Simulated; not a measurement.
# La2Pd2K2O6, r2SCAN: a self-consistent calculation at fixed positions

Program: an electronic-structure code (development build), plane waves with its own PAW datasets. The cell is strained, with displaced atoms. It was generated, and needn't be a real material.

## Input

Lengths are in Å, energies in eV and positions fractional. Keys for the starting density, mixing and convergence are left out.

```yaml
crystal:
  lattice:
    - [0.013989, 3.849409, -0.024289]
    - [6.499633, -1.901138, 0.028725]
    - [1.927914, 0.05074, -7.045501]
  atoms:
    - { symbol: La, position: [0.636038, 0.297601, 0.914977] }
    - { symbol: La, position: [0.354743, 0.701017, 0.083346] }
    - { symbol: Pd, position: [0.003512, 0.017309, 0.228189] }
    - { symbol: Pd, position: [0.990118, 0.990617, 0.773299] }
    - { symbol: K, position: [0.364113, 0.718186, 0.559983] }
    - { symbol: K, position: [0.638251, 0.289419, 0.425625] }
    - { symbol: O, position: [0.842113, 0.67262, 0.863706] }
    - { symbol: O, position: [0.160401, 0.331963, 0.135668] }
    - { symbol: O, position: [0.500473, 0.992599, 0.799206] }
    - { symbol: O, position: [0.501999, 0.016482, 0.207172] }
    - { symbol: O, position: [0.150974, 0.30108, 0.715252] }
    - { symbol: O, position: [0.843742, 0.699579, 0.286663] }
kpoints:
  mp_grid: { grid: [5, 3, 3], shift: [0.0, 0.5, 0.5] }
magnetization:
  spin_polarized: false
scf:
  occupations: { method: fermi_dirac }
  lower_state_search: "off"
hamiltonian:
  pseudopotentials: { kind: paw }
  xc: r2scan
basis:
  ecutwfc: 500
```

## Result

- Free energy: -33007.1257 eV per cell, -2750.5938 eV per atom (its zero depends on the PAW datasets)
- Energy extrapolated to zero smearing: -33007.1227 eV per cell
- Valence electrons: 112
- k-points at the start of the run: 23
- Spin: not polarised

Electrons near each atom are the smooth valence density's integral over a sphere (radii in Å: La 1.40, Pd 1.40, K 1.40, O 0.95). The spheres may overlap, only waves up to 11 Å⁻¹ are summed, and the values aren't ionic charges.

| Atom | Electrons |
|---|---|
| La 1 | 8.38 |
| La 2 | 8.35 |
| Pd 3 | 17.97 |
| Pd 4 | 18.00 |
| K 5 | 7.91 |
| K 6 | 7.92 |
| O 7 | 5.72 |
| O 8 | 5.74 |
| O 9 | 5.85 |
| O 10 | 5.84 |
| O 11 | 5.73 |
| O 12 | 5.71 |

Long-wave Fourier components of the smooth valence density, as its integral over the cell times exp(-iG·r), in electrons:

| h k l | d, Å | Re | Im |
|---|---|---|---|
| 0 0 1 | 7.050 | 13.9 | -0.63 |
| 0 1 0 | 6.280 | 25.9 | -0.97 |
| 0 1 1 | 5.450 | 5.00 | -0.16 |
| 0 1 -1 | 4.178 | 3.05 | -0.77 |
| 1 0 0 | 3.684 | 13.0 | 0.53 |
| 1 -1 0 | 3.676 | 14.3 | 0.85 |
| 0 0 2 | 3.525 | -30.5 | 1.42 |
| 0 1 2 | 3.488 | -29.2 | 2.08 |
| 1 0 1 | 3.391 | 4.61 | 0.28 |
| 1 -1 -1 | 3.350 | 4.34 | -0.28 |
| 0 2 1 | 3.196 | 1.24 | -0.25 |
| 1 -1 1 | 3.177 | 3.45 | 0.27 |
| 1 0 -1 | 3.152 | 3.79 | -0.41 |
| 0 2 0 | 3.140 | 3.46 | -1.14 |

This state isn't known to be the ground state.
